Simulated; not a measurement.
# Cu2N2, PBE: a self-consistent calculation at fixed positions

Program: an electronic-structure code (development build), plane waves with its own PAW datasets. The cell is a known structure type with other elements put in, at an estimated volume. It was generated, and needn't be a real material.

## Input

Lengths are in Å, energies in eV and positions fractional. Keys for the starting density, mixing and convergence are left out.

```yaml
crystal:
  lattice:
    - [4.03131032, 2.01565516, 2.01565516]
    - [2.01565516, 4.03131032, 2.01565516]
    - [2.01565516, 2.01565516, 4.03131032]
  atoms:
    - { symbol: Cu, position: [0.0, 0.0, 0.0], spin: 2.0 }
    - { symbol: Cu, position: [0.5, 0.5, 0.5], spin: 2.0 }
    - { symbol: "N", position: [0.25, 0.25, 0.25] }
    - { symbol: "N", position: [0.75, 0.75, 0.75] }
kpoints:
  mp_grid: { grid: [7, 7, 7], shift: [0.0, 0.0, 0.0] }
magnetization:
  spin_polarized: true
scf:
  occupations: { method: fermi_dirac, width: 0.0569 }
hamiltonian:
  pseudopotentials: { kind: paw }
  xc: pbe
basis:
  ecutwfc: 420
```

## Result

- Free energy: -14013.9231 eV per cell, -3503.4808 eV per atom (its zero depends on the PAW datasets)
- Energy extrapolated to zero smearing: -14013.9124 eV per cell
- Valence electrons: 48
- k-points at the start of the run: 44
- Spin: collinear, with every site's spin moment under 0.01 μB

Electrons near each atom are the smooth valence density's integral over a sphere (radii in Å: Cu 1.40, N 1.02). The spheres may overlap, only waves up to 11 Å⁻¹ are summed, and the values aren't ionic charges.

| Atom | Electrons |
|---|---|
| Cu 1 | 19.37 |
| Cu 2 | 19.37 |
| N 3 | 4.87 |
| N 4 | 4.87 |

Long-wave Fourier components of the smooth valence density, as its integral over the cell times exp(-iG·r), in electrons:

| h k l | d, Å | Re | Im |
|---|---|---|---|
| 1 0 1 | 2.328 | 20.1 | 0.00 |
| 1 1 0 | 2.328 | 20.1 | 0.00 |
| 2 2 2 | 2.328 | 20.1 | 0.00 |
| 0 1 1 | 2.328 | 20.1 | 0.00 |
| 1 1 2 | 2.016 | 26.9 | 0.00 |
| 1 2 1 | 2.016 | 26.9 | 0.00 |
| 2 1 1 | 2.016 | 26.9 | 0.00 |
| 0 1 -1 | 1.425 | 17.8 | 0.00 |
| 1 0 -1 | 1.425 | 17.8 | 0.00 |
| 3 2 3 | 1.425 | 17.8 | 0.00 |
| 1 -1 0 | 1.425 | 17.8 | 0.00 |
| 2 3 3 | 1.425 | 17.8 | 0.00 |
| 3 3 2 | 1.425 | 17.8 | 0.00 |
| 2 1 3 | 1.216 | 11.8 | 0.00 |

This state isn't known to be the ground state.
